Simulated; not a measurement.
# O8Ga4P2Co4Pr2, PBE: a self-consistent calculation at fixed positions

Program: an electronic-structure code (development build), plane waves with its own PAW datasets. The cell is a stack of two films. It was generated, and needn't be a real material.

## Input

Lengths are in Å, energies in eV and positions fractional. Keys for the starting density, mixing and convergence are left out.

```yaml
crystal:
  lattice:
    - [4.68383, 0.03546, -0.023422]
    - [-0.030024, -5.20423, 0.119276]
    - [-0.07256, -0.333337, 14.24038]
  atoms:
    - { symbol: O, position: [0.055861, 0.767043, 0.384886] }
    - { symbol: O, position: [0.72029, 0.296169, 0.106322] }
    - { symbol: O, position: [0.108031, 0.70337, 0.043327] }
    - { symbol: O, position: [0.656091, 0.351253, 0.305426] }
    - { symbol: O, position: [0.144625, 0.157968, 0.498158] }
    - { symbol: O, position: [0.613352, 0.914322, 0.220974] }
    - { symbol: O, position: [0.484687, 0.796268, 0.464114] }
    - { symbol: O, position: [0.26993, 0.268381, 0.188173] }
    - { symbol: Ga, position: [0.692235, 0.713836, 0.345753] }
    - { symbol: Ga, position: [0.093041, 0.341195, 0.073324] }
    - { symbol: P, position: [0.212211, 0.868044, 0.476638] }
    - { symbol: P, position: [0.545937, 0.215595, 0.207486] }
    - { symbol: Ga, position: [0.265105, 0.954038, 0.715648] }
    - { symbol: Ga, position: [0.281979, 0.459775, 0.815763] }
    - { symbol: Co, position: [0.754272, 0.704124, 0.76975] }
    - { symbol: Co, position: [0.775843, 0.219011, 0.76579] }
    - { symbol: Co, position: [0.751306, 0.944678, 0.629858] }
    - { symbol: Co, position: [0.763237, 0.447201, 0.906066] }
    - { symbol: Pr, position: [0.285005, 0.942192, 0.906604] }
    - { symbol: Pr, position: [0.292798, 0.44737, 0.620888] }
kpoints:
  mp_grid: { grid: [4, 4, 2], shift: [0.0, 0.5, 0.0] }
magnetization:
  spin_polarized: false
scf:
  occupations: { method: fermi_dirac }
  lower_state_search: "off"
hamiltonian:
  pseudopotentials: { kind: paw }
  xc: pbe
basis:
  ecutwfc: 420
```

## Result

- Free energy: -55552.7279 eV per cell, -2777.6364 eV per atom (its zero depends on the PAW datasets)
- Energy extrapolated to zero smearing: -55552.1039 eV per cell
- Valence electrons: 204
- k-points at the start of the run: 16
- Spin: not polarised

Electrons near each atom are the smooth valence density's integral over a sphere (radii in Å: O 0.95, Ga 1.40, P 1.39, Co 1.39, Pr 1.40). The spheres may overlap, only waves up to 11 Å⁻¹ are summed, and the values aren't ionic charges.

| Atom | Electrons |
|---|---|
| O 1 | 5.87 |
| O 2 | 5.78 |
| O 3 | 5.51 |
| O 4 | 5.73 |
| O 5 | 5.78 |
| O 6 | 5.77 |
| O 7 | 6.10 |
| O 8 | 6.15 |
| Ga 9 | 12.41 |
| Ga 10 | 12.74 |
| P 11 | 8.99 |
| P 12 | 9.25 |
| Ga 13 | 12.17 |
| Ga 14 | 12.19 |
| Co 15 | 16.65 |
| Co 16 | 16.51 |
| Co 17 | 16.37 |
| Co 18 | 16.36 |
| Pr 19 | 10.39 |
| Pr 20 | 10.42 |

Long-wave Fourier components of the smooth valence density, as its integral over the cell times exp(-iG·r), in electrons:

| h k l | d, Å | Re | Im |
|---|---|---|---|
| 0 0 1 | 14.229 | 6.22 | 45.4 |
| 0 0 2 | 7.114 | -33.2 | 6.88 |
| 0 1 0 | 5.200 | -4.40 | 0.39 |
| 0 1 1 | 4.958 | -29.3 | -21.5 |
| 0 1 -1 | 4.813 | -24.5 | -28.7 |
| 0 0 3 | 4.743 | -1.65 | -20.9 |
| 1 0 0 | 4.683 | -1.49 | 20.2 |
| 1 0 -1 | 4.461 | 18.4 | -5.43 |
| 1 0 1 | 4.436 | 2.72 | 2.98 |
| 0 1 2 | 4.293 | -25.6 | -18.8 |
| 0 1 -2 | 4.109 | 15.8 | 22.9 |
| 1 0 -2 | 3.929 | 31.7 | -22.6 |
| 1 0 2 | 3.895 | 2.69 | -35.0 |
| 0 1 3 | 3.588 | 14.8 | 23.1 |

This state isn't known to be the ground state.
